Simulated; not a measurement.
# Hf7O16, r2SCAN: a self-consistent calculation at fixed positions

Program: an electronic-structure code (development build), plane waves with its own PAW datasets. The cell is a crystal's, with a point defect. It was generated, and needn't be a real material.

## Input

Lengths are in Å, energies in eV and positions fractional. Keys for the starting density, mixing and convergence are left out.

```yaml
crystal:
  lattice:
    - [0.0, 5.09848173, 5.09848173]
    - [5.09848173, 0.0, 5.09848173]
    - [5.09848173, 5.09848173, 0.0]
  atoms:
    - { symbol: Hf, position: [0.0, 0.0, 0.5] }
    - { symbol: Hf, position: [0.0, 0.5, 0.0] }
    - { symbol: Hf, position: [0.0, 0.5, 0.5] }
    - { symbol: Hf, position: [0.5, 0.0, 0.0] }
    - { symbol: Hf, position: [0.5, 0.0, 0.5] }
    - { symbol: Hf, position: [0.5, 0.5, 0.0] }
    - { symbol: Hf, position: [0.5, 0.5, 0.5] }
    - { symbol: O, position: [0.125, 0.125, 0.125], spin: 0.125 }
    - { symbol: O, position: [0.125, 0.125, 0.625], spin: 0.125 }
    - { symbol: O, position: [0.125, 0.625, 0.125], spin: 0.125 }
    - { symbol: O, position: [0.125, 0.625, 0.625] }
    - { symbol: O, position: [0.625, 0.125, 0.125], spin: 0.125 }
    - { symbol: O, position: [0.625, 0.125, 0.625] }
    - { symbol: O, position: [0.625, 0.625, 0.125] }
    - { symbol: O, position: [0.625, 0.625, 0.625] }
    - { symbol: O, position: [0.375, 0.375, 0.375] }
    - { symbol: O, position: [0.375, 0.375, 0.875] }
    - { symbol: O, position: [0.375, 0.875, 0.375] }
    - { symbol: O, position: [0.375, 0.875, 0.875], spin: 0.125 }
    - { symbol: O, position: [0.875, 0.375, 0.375] }
    - { symbol: O, position: [0.875, 0.375, 0.875], spin: 0.125 }
    - { symbol: O, position: [0.875, 0.875, 0.375], spin: 0.125 }
    - { symbol: O, position: [0.875, 0.875, 0.875], spin: 0.125 }
kpoints:
  mp_grid: { grid: [3, 3, 3], shift: [0.0, 0.0, 0.0] }
magnetization:
  spin_polarized: true
scf:
  occupations: { method: fermi_dirac }
hamiltonian:
  pseudopotentials: { kind: paw }
  xc: r2scan
basis:
  ecutwfc: 500
total_charge: -3
```

## Result

- Free energy: -119218.1314 eV per cell, -5183.3970 eV per atom (its zero depends on the PAW datasets)
- Energy extrapolated to zero smearing: -119218.0300 eV per cell
- Valence electrons: 281
- k-points at the start of the run: 4
- Spin: collinear, with every site's spin moment under 0.01 μB

Electrons near each atom are the smooth valence density's integral over a sphere (radii in Å: Hf 1.40, O 0.95). The spheres may overlap, only waves up to 11 Å⁻¹ are summed, and the values aren't ionic charges.

| Atom | Electrons |
|---|---|
| Hf 1 | 24.14 |
| Hf 2 | 24.14 |
| Hf 3 | 24.14 |
| Hf 4 | 24.14 |
| Hf 5 | 24.14 |
| Hf 6 | 24.14 |
| Hf 7 | 24.15 |
| O 8 | 5.75 |
| O 9 | 5.75 |
| O 10 | 5.75 |
| O 11 | 5.87 |
| O 12 | 5.75 |
| O 13 | 5.87 |
| O 14 | 5.87 |
| O 15 | 5.87 |
| O 16 | 5.87 |
| O 17 | 5.87 |
| O 18 | 5.87 |
| O 19 | 5.75 |
| O 20 | 5.87 |
| O 21 | 5.75 |
| O 22 | 5.75 |
| O 23 | 5.75 |

Long-wave Fourier components of the smooth valence density, as its integral over the cell times exp(-iG·r), in electrons:

| h k l | d, Å | Re | Im |
|---|---|---|---|
| 0 0 1 | 5.887 | -22.5 | 0.00 |
| 0 1 0 | 5.887 | -22.5 | 0.00 |
| 1 0 0 | 5.887 | -22.5 | 0.00 |
| 1 1 1 | 5.887 | -22.5 | 0.00 |
| 0 1 1 | 5.098 | -21.8 | 0.00 |
| 1 0 1 | 5.098 | -21.8 | 0.00 |
| 1 1 0 | 5.098 | -21.8 | 0.00 |
| 0 1 -1 | 3.605 | -19.0 | 0.00 |
| 1 0 -1 | 3.605 | -19.0 | 0.00 |
| 1 1 2 | 3.605 | -19.0 | 0.00 |
| 1 2 1 | 3.605 | -19.0 | 0.00 |
| 1 -1 0 | 3.605 | -19.0 | 0.00 |
| 2 1 1 | 3.605 | -19.0 | 0.00 |
| 0 1 2 | 3.075 | -17.6 | 0.00 |

This state isn't known to be the ground state.
